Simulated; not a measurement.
# Al4B4Fe4Cl2, PBE: a self-consistent calculation at fixed positions

Program: an electronic-structure code (development build), plane waves with its own PAW datasets. The cell is a stack of two films. It was generated, and needn't be a real material.

## Input

Lengths are in Å, energies in eV and positions fractional. Keys for the starting density, mixing and convergence are left out.

```yaml
crystal:
  lattice:
    - [3.344526, 0.002592, -0.006384]
    - [0.715777, 5.40194, 0.035866]
    - [-0.018571, 0.066987, 9.709639]
  atoms:
    - { symbol: Al, position: [0.416478, 0.274503, 0.165624] }
    - { symbol: Al, position: [0.35229, 0.270707, 0.418954] }
    - { symbol: B, position: [0.63586, 0.845049, 0.172015] }
    - { symbol: B, position: [0.630771, 0.842414, 0.438474] }
    - { symbol: B, position: [0.152414, 0.721534, 0.182503] }
    - { symbol: B, position: [0.18012, 0.71981, 0.421061] }
    - { symbol: Fe, position: [0.707208, 0.566973, 0.049325] }
    - { symbol: Fe, position: [0.765447, 0.552096, 0.299147] }
    - { symbol: Fe, position: [0.043713, 0.9679, 0.064585] }
    - { symbol: Fe, position: [0.023342, 0.012989, 0.303894] }
    - { symbol: Al, position: [0.732495, 0.669837, 0.625068] }
    - { symbol: Al, position: [0.220203, 0.182822, 0.856897] }
    - { symbol: Cl, position: [0.750861, 0.163909, 0.622077] }
    - { symbol: Cl, position: [0.281707, 0.642251, 0.855781] }
kpoints:
  mp_grid: { grid: [5, 4, 2], shift: [0.5, 0.5, 0.0] }
magnetization:
  spin_polarized: false
scf:
  occupations: { method: fermi_dirac }
  lower_state_search: "off"
hamiltonian:
  pseudopotentials: { kind: paw }
  xc: pbe
basis:
  ecutwfc: 420
```

## Result

- Free energy: -22851.4145 eV per cell, -1632.2439 eV per atom (its zero depends on the PAW datasets)
- Energy extrapolated to zero smearing: -22851.2303 eV per cell
- Valence electrons: 102
- k-points at the start of the run: 20
- Spin: not polarised

Electrons near each atom are the smooth valence density's integral over a sphere (radii in Å: Al 1.40, B 1.15, Fe 1.40, Cl 1.28). The spheres may overlap, only waves up to 11 Å⁻¹ are summed, and the values aren't ionic charges.

| Atom | Electrons |
|---|---|
| Al 1 | 2.70 |
| Al 2 | 2.54 |
| B 3 | 3.60 |
| B 4 | 3.16 |
| B 5 | 3.71 |
| B 6 | 3.12 |
| Fe 7 | 16.16 |
| Fe 8 | 16.61 |
| Fe 9 | 16.61 |
| Fe 10 | 16.74 |
| Al 11 | 2.04 |
| Al 12 | 1.86 |
| Cl 13 | 6.28 |
| Cl 14 | 6.27 |

Long-wave Fourier components of the smooth valence density, as its integral over the cell times exp(-iG·r), in electrons:

| h k l | d, Å | Re | Im |
|---|---|---|---|
| 0 0 1 | 9.709 | 14.7 | -37.5 |
| 0 1 0 | 5.401 | 2.22 | 16.5 |
| 0 0 2 | 4.854 | -2.53 | -1.80 |
| 0 1 1 | 4.748 | 5.66 | 6.09 |
| 0 1 -1 | 4.692 | -12.6 | 12.9 |
| 0 1 2 | 3.635 | -2.09 | -2.67 |
| 0 1 -2 | 3.586 | 2.10 | 8.24 |
| 1 0 0 | 3.315 | 19.3 | 17.5 |
| 0 0 3 | 3.236 | 25.4 | -5.32 |
| 1 0 -1 | 3.143 | -8.08 | 15.1 |
| 1 0 1 | 3.132 | 14.3 | -15.6 |
| 1 1 0 | 3.008 | 20.3 | -20.2 |
| 1 1 1 | 2.876 | -9.98 | -13.2 |
| 1 1 -1 | 2.871 | 22.8 | -2.35 |

This state isn't known to be the ground state.
